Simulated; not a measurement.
# KSn, PBE: a self-consistent calculation at fixed positions

Program: an electronic-structure code (development build), plane waves with its own PAW datasets. The cell is a known structure type with other elements put in, then strained and with its atoms displaced. It was generated, and needn't be a real material.

## Input

Lengths are in Å, energies in eV and positions fractional. Keys for the starting density, mixing and convergence are left out.

```yaml
crystal:
  lattice:
    - [0.055048, 3.231601, 3.170559]
    - [3.144867, 0.128225, 3.097381]
    - [3.203455, 3.217012, 0.069637]
  atoms:
    - { symbol: K, position: [0.976962, 0.030379, 0.977285] }
    - { symbol: Sn, position: [0.504726, 0.430768, 0.539337] }
kpoints:
  mp_grid: { grid: [5, 5, 5], shift: [0.0, 0.5, 0.0] }
magnetization:
  spin_polarized: false
scf:
  occupations: { method: gaussian, width: 0.0285 }
  lower_state_search: "off"
hamiltonian:
  pseudopotentials: { kind: paw }
  xc: pbe
basis:
  ecutwfc: 420
```

## Result

- Free energy: -7560.2563 eV per cell, -3780.1281 eV per atom (its zero depends on the PAW datasets)
- Energy extrapolated to zero smearing: -7560.2562 eV per cell
- Valence electrons: 23
- k-points at the start of the run: 63
- Spin: not polarised

Electrons near each atom are the smooth valence density's integral over a sphere (radii in Å: K 1.40, Sn 1.40). The spheres may overlap, only waves up to 11 Å⁻¹ are summed, and the values aren't ionic charges.

| Atom | Electrons |
|---|---|
| K 1 | 8.01 |
| Sn 2 | 12.17 |

Long-wave Fourier components of the smooth valence density, as its integral over the cell times exp(-iG·r), in electrons:

| h k l | d, Å | Re | Im |
|---|---|---|---|
| 1 1 1 | 3.716 | -3.51 | -0.93 |
| 1 0 0 | 3.632 | -3.60 | 1.12 |
| 0 0 1 | 3.608 | -3.29 | 3.11 |
| 0 1 0 | 3.520 | -2.72 | -4.96 |
| 1 0 1 | 3.156 | 13.1 | -0.85 |
| 0 1 1 | 3.145 | 13.5 | 1.33 |
| 1 1 0 | 3.097 | 12.8 | 3.06 |
| 1 1 2 | 2.269 | 9.65 | 0.33 |
| 2 1 1 | 2.263 | 9.59 | 1.66 |
| 1 0 -1 | 2.209 | 9.30 | 1.29 |
| 1 2 1 | 2.204 | 8.41 | 2.98 |
| 1 -1 0 | 2.189 | 8.54 | -1.49 |
| 0 1 -1 | 2.162 | 7.71 | 2.54 |
| 2 1 2 | 1.943 | -2.37 | 1.65 |

This state isn't known to be the ground state.
